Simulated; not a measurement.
# HfGe6Fe6, r2SCAN: a self-consistent calculation at fixed positions

Program: an electronic-structure code (development build), plane waves with its own PAW datasets. The cell is disordered. It was generated, and needn't be a real material.

## Input

Lengths are in Å, energies in eV and positions fractional. Keys for the starting density, mixing and convergence are left out.

```yaml
crystal:
  lattice:
    - [5.504906, -1.423302, -0.404974]
    - [-0.052842, 5.837052, -0.714536]
    - [-0.631197, -0.911176, 5.937798]
  atoms:
    - { symbol: Hf, position: [0.519966, 0.830556, 0.577399] }
    - { symbol: Ge, position: [0.467692, 0.247291, 0.515385] }
    - { symbol: Ge, position: [0.813886, 0.128581, 0.403523] }
    - { symbol: Ge, position: [0.859406, 0.41518, 0.882022] }
    - { symbol: Ge, position: [0.652091, 0.117444, 0.02658] }
    - { symbol: Ge, position: [0.83928, 0.809152, 0.929199] }
    - { symbol: Ge, position: [0.02157, 0.091652, 0.755413] }
    - { symbol: Fe, position: [0.218708, 0.478658, 0.710075] }
    - { symbol: Fe, position: [0.149714, 0.269668, 0.22589] }
    - { symbol: Fe, position: [0.270702, 0.850517, 0.042463] }
    - { symbol: Fe, position: [0.077989, 0.869313, 0.383286] }
    - { symbol: Fe, position: [0.489159, 0.460594, 0.056836] }
    - { symbol: Fe, position: [0.841513, 0.556113, 0.534827] }
kpoints:
  mp_grid: { grid: [4, 4, 3], shift: [0.0, 0.0, 0.0] }
magnetization:
  spin_polarized: false
scf:
  occupations: { method: gaussian, width: 0.1799 }
  lower_state_search: "off"
hamiltonian:
  pseudopotentials: { kind: paw }
  xc: r2scan
basis:
  ecutwfc: 500
```

## Result

- Free energy: -68451.1187 eV per cell, -5265.4707 eV per atom (its zero depends on the PAW datasets)
- Energy extrapolated to zero smearing: -68450.9573 eV per cell
- Valence electrons: 206
- k-points at the start of the run: 26
- Spin: not polarised

Electrons near each atom are the smooth valence density's integral over a sphere (radii in Å: Hf 1.40, Ge 1.40, Fe 1.40). The spheres may overlap, only waves up to 11 Å⁻¹ are summed, and the values aren't ionic charges.

| Atom | Electrons |
|---|---|
| Hf 1 | 24.16 |
| Ge 2 | 13.42 |
| Ge 3 | 13.70 |
| Ge 4 | 13.57 |
| Ge 5 | 13.63 |
| Ge 6 | 13.63 |
| Ge 7 | 13.59 |
| Fe 8 | 16.05 |
| Fe 9 | 15.73 |
| Fe 10 | 15.68 |
| Fe 11 | 15.86 |
| Fe 12 | 15.57 |
| Fe 13 | 16.03 |

Long-wave Fourier components of the smooth valence density, as its integral over the cell times exp(-iG·r), in electrons:

| h k l | d, Å | Re | Im |
|---|---|---|---|
| 0 0 1 | 5.684 | -8.62 | 13.1 |
| 0 1 0 | 5.410 | 7.75 | -3.68 |
| 1 0 0 | 5.395 | 5.19 | 4.23 |
| 0 1 -1 | 4.729 | 5.76 | 7.77 |
| 1 -1 0 | 4.556 | 0.39 | 7.80 |
| 1 0 -1 | 4.412 | 11.5 | -2.81 |
| 1 -1 1 | 3.710 | -11.5 | -10.2 |
| 1 0 1 | 3.552 | -9.29 | -2.48 |
| 1 1 -1 | 3.420 | 12.5 | 22.8 |
| 0 1 1 | 3.420 | -16.7 | -18.8 |
| 1 -1 -1 | 3.418 | 16.5 | 1.44 |
| 1 1 0 | 3.354 | 5.23 | -2.09 |
| 0 1 -2 | 2.922 | 1.79 | 9.29 |
| 0 0 2 | 2.842 | 37.0 | -7.94 |

This state isn't known to be the ground state.
